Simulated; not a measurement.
# Si2P6, HSE06: a self-consistent calculation at fixed positions

Program: an electronic-structure code (development build), plane waves with its own PAW datasets. The cell is a known structure type with other elements put in, then strained and with its atoms displaced. It was generated, and needn't be a real material.

## Input

Lengths are in Å, energies in eV and positions fractional. Keys for the starting density, mixing and convergence are left out.

```yaml
crystal:
  lattice:
    - [3.539044, 2.062779, 3.321739]
    - [-3.532645, 2.004469, 3.35077]
    - [-0.047298, -4.042575, 3.321088]
  atoms:
    - { symbol: Si, position: [0.274781, 0.281022, 0.279814] }
    - { symbol: Si, position: [0.73566, 0.716947, 0.740134] }
    - { symbol: P, position: [0.802771, 0.258796, 0.8148] }
    - { symbol: P, position: [0.798731, 0.803045, 0.251622] }
    - { symbol: P, position: [0.254263, 0.791147, 0.809491] }
    - { symbol: P, position: [0.192938, 0.742789, 0.218695] }
    - { symbol: P, position: [0.747341, 0.212971, 0.200154] }
    - { symbol: P, position: [0.204305, 0.212737, 0.745056] }
kpoints:
  mp_grid: { grid: [2, 2, 2], shift: [0, 0, 0] }
magnetization:
  spin_polarized: false
scf:
  occupations: { method: gaussian, width: 0.0814 }
hamiltonian:
  pseudopotentials: { kind: paw }
  xc: hse06
basis:
  ecutwfc: 420
```

## Result

The hybrid ran on the mesh above. Its free energy and density were then corrected to a 4×4×4 mesh, by adding the change that a PBE run showed between the two meshes.

- Free energy: -5807.9305 eV per cell, -725.9913 eV per atom (its zero depends on the PAW datasets)
- Valence electrons: 38
- k-points at the start of the run: 8
- Spin: not polarised

Electrons near each atom are the smooth valence density's integral over a sphere (radii in Å: Si 1.40, P 1.39). The spheres may overlap, only waves up to 11 Å⁻¹ are summed, and the values aren't ionic charges.

| Atom | Electrons |
|---|---|
| Si 1 | 3.15 |
| Si 2 | 3.10 |
| P 3 | 5.07 |
| P 4 | 4.89 |
| P 5 | 4.77 |
| P 6 | 4.96 |
| P 7 | 5.00 |
| P 8 | 4.82 |

Long-wave Fourier components of the smooth valence density, as its integral over the cell times exp(-iG·r), in electrons:

| h k l | d, Å | Re | Im |
|---|---|---|---|
| 1 0 0 | 5.231 | 3.68 | 0.03 |
| 0 1 0 | 5.209 | 2.32 | -0.13 |
| 0 0 1 | 5.180 | 3.68 | -0.24 |
| 0 1 1 | 3.888 | 2.28 | -0.39 |
| 1 1 0 | 3.869 | 2.27 | 0.29 |
| 1 0 1 | 3.839 | 2.32 | 0.52 |
| 1 0 -1 | 3.540 | -1.28 | 0.65 |
| 1 -1 0 | 3.535 | -1.43 | -0.04 |
| 0 1 -1 | 3.490 | -1.38 | 0.09 |
| 1 1 1 | 3.331 | 8.46 | -0.57 |
| 1 -1 -1 | 2.945 | -2.28 | -0.09 |
| 1 1 -1 | 2.910 | -2.18 | 0.08 |
| 1 -1 1 | 2.895 | -2.46 | 0.16 |
| 2 0 0 | 2.615 | -7.71 | 0.08 |

This state isn't known to be the ground state.
